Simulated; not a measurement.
# Ge2O10Na2Nb2, r2SCAN: a self-consistent calculation at fixed positions

Program: an electronic-structure code (development build), plane waves with its own PAW datasets. The cell is a known structure type with other elements put in, then strained and with its atoms displaced. It was generated, and needn't be a real material.

## Input

Lengths are in Å, energies in eV and positions fractional. Keys for the starting density, mixing and convergence are left out.

```yaml
crystal:
  lattice:
    - [3.280826, 4.356603, -0.015347]
    - [3.35767, -4.415589, -0.088501]
    - [3.118234, -0.081895, -6.759475]
  atoms:
    - { symbol: Ge, position: [0.308724, 0.68397, 0.751849] }
    - { symbol: Ge, position: [0.691634, 0.324766, 0.250768] }
    - { symbol: O, position: [0.304196, 0.89777, 0.883254] }
    - { symbol: O, position: [0.105426, 0.696292, 0.614515] }
    - { symbol: O, position: [0.686177, 0.110154, 0.10854] }
    - { symbol: O, position: [0.896183, 0.297336, 0.385783] }
    - { symbol: Na, position: [0.327266, 0.667687, 0.243169] }
    - { symbol: Na, position: [0.670985, 0.34066, 0.744522] }
    - { symbol: O, position: [0.062797, 0.918622, 0.26008] }
    - { symbol: O, position: [0.929755, 0.053869, 0.743635] }
    - { symbol: Nb, position: [0.993368, 0.995388, 0.002562] }
    - { symbol: Nb, position: [0.007764, 0.009954, 0.496443] }
    - { symbol: O, position: [0.631335, 0.759867, 0.592253] }
    - { symbol: O, position: [0.233967, 0.366501, 0.905614] }
    - { symbol: O, position: [0.356204, 0.243524, 0.409906] }
    - { symbol: O, position: [0.768182, 0.633993, 0.076683] }
kpoints:
  mp_grid: { grid: [4, 4, 3], shift: [0.5, 0.0, 0.0] }
magnetization:
  spin_polarized: false
scf:
  occupations: { method: fermi_dirac }
  lower_state_search: "off"
hamiltonian:
  pseudopotentials: { kind: paw }
  xc: r2scan
basis:
  ecutwfc: 500
```

## Result

- Free energy: -26407.3281 eV per cell, -1650.4580 eV per atom (its zero depends on the PAW datasets)
- Energy extrapolated to zero smearing: -26407.3281 eV per cell
- Valence electrons: 132
- k-points at the start of the run: 24
- Spin: not polarised

Electrons near each atom are the smooth valence density's integral over a sphere (radii in Å: Ge 1.40, O 0.95, Na 1.40, Nb 1.40). The spheres may overlap, only waves up to 11 Å⁻¹ are summed, and the values aren't ionic charges.

| Atom | Electrons |
|---|---|
| Ge 1 | 15.58 |
| Ge 2 | 15.15 |
| O 3 | 5.85 |
| O 4 | 5.90 |
| O 5 | 5.79 |
| O 6 | 5.94 |
| Na 7 | 8.38 |
| Na 8 | 8.36 |
| O 9 | 5.82 |
| O 10 | 5.84 |
| Nb 11 | 12.07 |
| Nb 12 | 12.60 |
| O 13 | 5.89 |
| O 14 | 5.92 |
| O 15 | 5.92 |
| O 16 | 5.92 |

Long-wave Fourier components of the smooth valence density, as its integral over the cell times exp(-iG·r), in electrons:

| h k l | d, Å | Re | Im |
|---|---|---|---|
| 0 0 1 | 6.709 | -0.19 | 0.53 |
| 0 1 0 | 4.964 | 9.73 | 0.84 |
| 0 1 1 | 4.958 | -14.4 | 1.50 |
| 1 0 0 | 4.923 | 12.3 | -0.34 |
| 1 0 1 | 4.852 | 12.3 | 0.18 |
| 1 -1 0 | 4.385 | -1.20 | -0.77 |
| 1 -1 -1 | 3.698 | 9.68 | -0.59 |
| 1 -1 1 | 3.644 | -11.9 | -0.03 |
| 1 0 -1 | 3.440 | -16.2 | 1.23 |
| 0 1 -1 | 3.432 | 15.5 | 1.12 |
| 0 1 2 | 3.426 | 37.8 | -0.57 |
| 1 0 2 | 3.369 | 36.5 | 2.21 |
| 0 0 2 | 3.355 | -17.6 | 0.05 |
| 1 1 1 | 3.319 | -1.30 | 0.95 |

This state isn't known to be the ground state.
